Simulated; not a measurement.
# ScHg2O8K3, a composed functional: a self-consistent calculation at fixed positions

Program: an electronic-structure code (development build), plane waves with its own PAW datasets. The cell is a known structure type with other elements put in, at an estimated volume, with no exact symmetry. It was generated, and needn't be a real material.

## Input

Lengths are in Å, energies in eV and positions fractional. Keys for the starting density, mixing and convergence are left out.

```yaml
crystal:
  lattice:
    - [6.10379891, 0.10705113, 0.21596985]
    - [-2.95919041, 5.01022714, -0.04386192]
    - [0.28007343, 0.09601991, 7.96551503]
  atoms:
    - { symbol: Sc, position: [0.006572, 0.001754, 0.506327] }
    - { symbol: Hg, position: [0.670424, 0.336442, 0.754673] }
    - { symbol: Hg, position: [0.332737, 0.671366, 0.25845] }
    - { symbol: O, position: [0.658177, 0.325566, 0.974269] }
    - { symbol: O, position: [0.336059, 0.662795, 0.034889] }
    - { symbol: O, position: [0.354307, 0.175615, 0.664369] }
    - { symbol: O, position: [0.83184, 0.178355, 0.658897] }
    - { symbol: O, position: [0.8271, 0.652601, 0.655471] }
    - { symbol: O, position: [0.171251, 0.333335, 0.336771] }
    - { symbol: O, position: [0.167389, 0.813684, 0.324599] }
    - { symbol: O, position: [0.655806, 0.827552, 0.332214] }
    - { symbol: K, position: [0.664703, 0.328649, 0.307781] }
    - { symbol: K, position: [0.327842, 0.668923, 0.688331] }
    - { symbol: K, position: [0.012632, 0.010336, 0.005469] }
kpoints:
  mp_grid: { grid: [4, 4, 3], shift: [0.5, 0.5, 0.0] }
magnetization:
  spin_polarized: false
scf:
  occupations: { method: gaussian, width: 0.1025 }
  lower_state_search: "off"
hamiltonian:
  pseudopotentials: { kind: paw }
  xc: { exchange: rpw86, correlation: pbe }
basis:
  ecutwfc: 420
```

## Result

- Free energy: -39178.4416 eV per cell, -2798.4601 eV per atom (its zero depends on the PAW datasets)
- Energy extrapolated to zero smearing: -39178.3998 eV per cell
- Valence electrons: 126
- k-points at the start of the run: 24
- Spin: not polarised

Electrons near each atom are the smooth valence density's integral over a sphere (radii in Å: Sc 1.40, Hg 1.40, O 0.95, K 1.40). The spheres may overlap, only waves up to 11 Å⁻¹ are summed, and the values aren't ionic charges.

| Atom | Electrons |
|---|---|
| Sc 1 | 9.62 |
| Hg 2 | 20.39 |
| Hg 3 | 20.62 |
| O 4 | 5.69 |
| O 5 | 5.65 |
| O 6 | 5.65 |
| O 7 | 5.76 |
| O 8 | 5.78 |
| O 9 | 5.74 |
| O 10 | 5.93 |
| O 11 | 5.65 |
| K 12 | 7.84 |
| K 13 | 7.83 |
| K 14 | 7.78 |

Long-wave Fourier components of the smooth valence density, as its integral over the cell times exp(-iG·r), in electrons:

| h k l | d, Å | Re | Im |
|---|---|---|---|
| 0 0 1 | 7.949 | -14.6 | -0.76 |
| 1 0 0 | 5.300 | -9.13 | -0.76 |
| 1 -1 0 | 5.140 | -10.1 | -0.77 |
| 0 1 0 | 5.060 | -9.10 | -0.69 |
| 1 0 1 | 4.565 | -33.6 | 0.69 |
| 1 -1 1 | 4.412 | 20.5 | -0.83 |
| 0 1 1 | 4.314 | 21.0 | -1.99 |
| 1 0 -1 | 4.269 | 19.5 | 0.09 |
| 1 -1 -1 | 4.226 | -32.0 | -1.17 |
| 0 1 -1 | 4.225 | -32.1 | -0.63 |
| 0 0 2 | 3.974 | -29.7 | -0.31 |
| 1 0 2 | 3.297 | 21.5 | -1.86 |
| 1 -1 2 | 3.219 | 24.4 | -0.84 |
| 0 1 2 | 3.161 | 23.2 | -2.69 |

This state isn't known to be the ground state.
